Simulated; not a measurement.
# Fe4Zr8, a composed functional: a self-consistent calculation at fixed positions

Program: an electronic-structure code (development build), plane waves with its own PAW datasets. The cell is strained, with displaced atoms. It was generated, and needn't be a real material.

## Input

Lengths are in Å, energies in eV and positions fractional. Keys for the starting density, mixing and convergence are left out.

```yaml
crystal:
  lattice:
    - [-6.432594, -0.051147, 5.470463]
    - [3.285583, -3.08986, 2.843465]
    - [3.271921, 3.01139, 2.769519]
  atoms:
    - { symbol: Fe, position: [0.114724, 0.091723, 0.179124] }
    - { symbol: Fe, position: [0.653508, 0.633673, 0.607886] }
    - { symbol: Fe, position: [0.388265, 0.368186, 0.383216] }
    - { symbol: Fe, position: [0.873962, 0.893467, 0.890304] }
    - { symbol: Zr, position: [0.411937, 0.9242, 0.22182] }
    - { symbol: Zr, position: [0.906689, 0.410125, 0.754544] }
    - { symbol: Zr, position: [0.330658, 0.520055, 0.869525] }
    - { symbol: Zr, position: [0.82757, 0.975238, 0.343179] }
    - { symbol: Zr, position: [0.107002, 0.599075, 0.258967] }
    - { symbol: Zr, position: [0.601334, 0.116575, 0.723015] }
    - { symbol: Zr, position: [0.212037, 0.037572, 0.700531] }
    - { symbol: Zr, position: [0.669986, 0.538081, 0.186813] }
kpoints:
  mp_grid: { grid: [2, 4, 4], shift: [0.5, 0.0, 0.0] }
magnetization:
  spin_polarized: false
scf:
  occupations: { method: fermi_dirac }
  lower_state_search: "off"
hamiltonian:
  pseudopotentials: { kind: paw }
  xc: { exchange: { rpw86: 0.3, slater: 0.7 }, correlation: lyp }
basis:
  ecutwfc: 420
```

## Result

- Free energy: -50414.3676 eV per cell, -4201.1973 eV per atom (its zero depends on the PAW datasets)
- Energy extrapolated to zero smearing: -50414.1251 eV per cell
- Valence electrons: 160
- k-points at the start of the run: 16
- Spin: not polarised

Electrons near each atom are the smooth valence density's integral over a sphere (radii in Å: Fe 1.40, Zr 1.40). The spheres may overlap, only waves up to 11 Å⁻¹ are summed, and the values aren't ionic charges.

| Atom | Electrons |
|---|---|
| Fe 1 | 15.96 |
| Fe 2 | 16.23 |
| Fe 3 | 16.15 |
| Fe 4 | 16.00 |
| Zr 5 | 10.18 |
| Zr 6 | 10.22 |
| Zr 7 | 10.18 |
| Zr 8 | 10.32 |
| Zr 9 | 10.20 |
| Zr 10 | 10.30 |
| Zr 11 | 10.26 |
| Zr 12 | 10.30 |

Long-wave Fourier components of the smooth valence density, as its integral over the cell times exp(-iG·r), in electrons:

| h k l | d, Å | Re | Im |
|---|---|---|---|
| 1 0 0 | 8.338 | -1.45 | 2.54 |
| 0 1 0 | 5.010 | 3.72 | 2.30 |
| 0 0 1 | 4.912 | -2.76 | -4.99 |
| 1 -1 0 | 4.455 | 38.2 | -4.11 |
| 1 0 -1 | 4.437 | 38.4 | -2.76 |
| 0 1 1 | 4.261 | 9.10 | 3.23 |
| 2 0 0 | 4.169 | -10.5 | 2.87 |
| 1 1 0 | 4.150 | 0.78 | 0.44 |
| 1 -1 -1 | 4.063 | -2.86 | 11.8 |
| 1 0 1 | 4.053 | -2.01 | -4.22 |
| 1 1 1 | 3.573 | 5.91 | -2.16 |
| 2 0 -1 | 3.354 | 8.44 | 13.8 |
| 2 -1 0 | 3.339 | -1.45 | 8.54 |
| 2 -1 -1 | 3.247 | 19.6 | -1.62 |

This state isn't known to be the ground state.
